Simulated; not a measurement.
# O2Cs2Cu2, PBE +U: a self-consistent calculation at fixed positions

Program: an electronic-structure code (development build), plane waves with its own PAW datasets. The cell matches entry 1536681 of the Crystallography Open Database, at 0.980 times its volume per atom.

## Input

Lengths are in Å, energies in eV and positions fractional. Keys for the starting density, mixing and convergence are left out.

```yaml
crystal:
  lattice:
    - [-5.05223918, 0.0, 0.0]
    - [0.0, -5.08502012, 2.92992124]
    - [0.0, 5.08502012, 2.92992124]
  atoms:
    - { symbol: O, position: [0.75, 0.1337, 0.8679] }
    - { symbol: O, position: [0.25, 0.8679, 0.1337] }
    - { symbol: Cs, position: [0.75, 0.6725, 0.3275] }
    - { symbol: Cs, position: [0.25, 0.3275, 0.6725] }
    - { symbol: Cu, position: [0.0, 0.0062, 0.0062] }
    - { symbol: Cu, position: [0.5, 0.0062, 0.0062] }
kpoints:
  mp_grid: { grid: [4, 4, 4], shift: [0.5, 0.5, 0.5] }
magnetization:
  spin_polarized: true
scf:
  occupations: { method: fermi_dirac }
hamiltonian:
  pseudopotentials: { kind: paw }
  xc: pbe
  hubbard: { projectors: atomic, sites: [{ species: Cu, l: d, u_eff: 5.23 }] }
basis:
  ecutwfc: 420
```

## Result

- Free energy: -25726.4134 eV per cell, -4287.7356 eV per atom (its zero depends on the PAW datasets)
- Energy extrapolated to zero smearing: -25726.4134 eV per cell
- Valence electrons: 68
- k-points at the start of the run: 12
- Spin: collinear, with every site's spin moment under 0.01 μB

Electrons near each atom are the smooth valence density's integral over a sphere (radii in Å: O 0.95, Cs 1.40, Cu 1.40). The spheres may overlap, only waves up to 11 Å⁻¹ are summed, and the values aren't ionic charges.

| Atom | Electrons |
|---|---|
| O 1 | 5.63 |
| O 2 | 5.63 |
| Cs 3 | 6.69 |
| Cs 4 | 6.69 |
| Cu 5 | 19.12 |
| Cu 6 | 19.12 |

Long-wave Fourier components of the smooth valence density, as the integral over the cell of the density times exp(-iG·r), in electrons:

| h k l | d, Å | Re | Im |
|---|---|---|---|
| 0 1 -1 | 5.085 | 26.4 | 0.00 |
| 0 0 1 | 5.077 | 36.3 | -1.38 |
| 0 1 0 | 5.077 | 36.3 | -1.38 |
| 1 1 -1 | 3.584 | 16.8 | 0.00 |
| 1 -1 1 | 3.584 | -16.8 | 0.00 |
| 1 0 1 | 3.581 | -0.21 | 0.03 |
| 1 0 -1 | 3.581 | 0.21 | 0.03 |
| 1 1 0 | 3.581 | 0.21 | -0.03 |
| 1 -1 0 | 3.581 | -0.21 | -0.03 |
| 0 1 -2 | 2.934 | 27.3 | 1.09 |
| 0 2 -1 | 2.934 | 27.3 | -1.09 |
| 0 1 1 | 2.930 | 43.1 | -2.33 |
| 0 2 -2 | 2.542 | 17.6 | 0.00 |
| 0 0 2 | 2.539 | 23.6 | -2.07 |

This state isn't known to be the ground state.
